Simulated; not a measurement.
# AuCrSe2, a composed functional: a self-consistent calculation at fixed positions

Program: an electronic-structure code (development build), plane waves with its own PAW datasets. The cell is a known structure type with other elements put in, then strained and with its atoms displaced. It was generated, and needn't be a real material.

## Input

Lengths are in Å, energies in eV and positions fractional. Keys for the starting density, mixing and convergence are left out.

```yaml
crystal:
  lattice:
    - [1.819572, 3.142976, 0.006452]
    - [-1.820325, 3.143411, 0.007301]
    - [-1.821818, 1.064258, 7.469576]
  atoms:
    - { symbol: Au, position: [0.838363, 0.322949, 0.493799], spin: 0.0 }
    - { symbol: Cr, position: [0.329811, 0.313135, 0.99049], spin: 3.0 }
    - { symbol: Se, position: [0.97402, 0.13116, 0.82027], spin: 0.0 }
    - { symbol: Se, position: [0.721939, 0.545306, 0.189885], spin: 0.0 }
kpoints:
  mp_grid: { grid: [4, 4, 1], shift: [0, 0, 0] }
magnetization:
  spin_polarized: true
scf:
  occupations: { method: fermi_dirac }
hamiltonian:
  pseudopotentials: { kind: paw }
  xc:
    exchange: pbe
    correlation: pbe
    exx: { coeff: 0.12, omega: 0.325 }
basis:
  ecutwfc: 420
```

## Result

The hybrid ran on the mesh above. Its free energy and density were then corrected to a 6×6×3 mesh, by adding the change that a PBE run showed between the two meshes.

- Free energy: -27468.7419 eV per cell, -6867.1855 eV per atom (its zero depends on the PAW datasets)
- Valence electrons: 65
- k-points at the start of the run: 10
- Spin: collinear
- Total spin moment of the cell: about 3.0 μB

Electrons near each atom are the smooth valence density's integral over a sphere (radii in Å: Au 1.40, Cr 1.40, Se 1.40). The spheres may overlap, only waves up to 11 Å⁻¹ are summed, and the values aren't ionic charges. The spin moments are the program's own, from other spheres that don't overlap.

| Atom | Electrons | Spin moment, μB |
|---|---|---|
| Au 1 | 17.95 | -0.01 |
| Cr 2 | 13.42 | 2.67 |
| Se 3 | 15.33 | -0.06 |
| Se 4 | 15.33 | -0.06 |

Long-wave Fourier components of the smooth valence density, as its integral over the cell times exp(-iG·r), in electrons:

| h k l | d, Å | Re | Im |
|---|---|---|---|
| 0 0 1 | 7.467 | 7.30 | -0.30 |
| 0 0 2 | 3.733 | 7.49 | 3.41 |
| 0 1 1 | 3.121 | 11.4 | 16.4 |
| 1 0 0 | 3.120 | 10.8 | 14.6 |
| 1 1 0 | 3.111 | 7.98 | -20.6 |
| 1 0 -1 | 3.031 | -16.1 | -24.6 |
| 0 1 0 | 3.031 | -11.9 | -24.2 |
| 1 1 1 | 3.030 | -13.7 | 18.8 |
| 0 1 2 | 2.749 | 4.15 | -3.67 |
| 1 0 1 | 2.747 | 2.47 | -2.08 |
| 1 1 -1 | 2.736 | -3.56 | 1.74 |
| 1 1 2 | 2.578 | -6.12 | 15.3 |
| 1 0 -2 | 2.574 | -9.13 | -15.3 |
| 0 1 -1 | 2.574 | -8.50 | -15.4 |

This state isn't known to be the ground state.
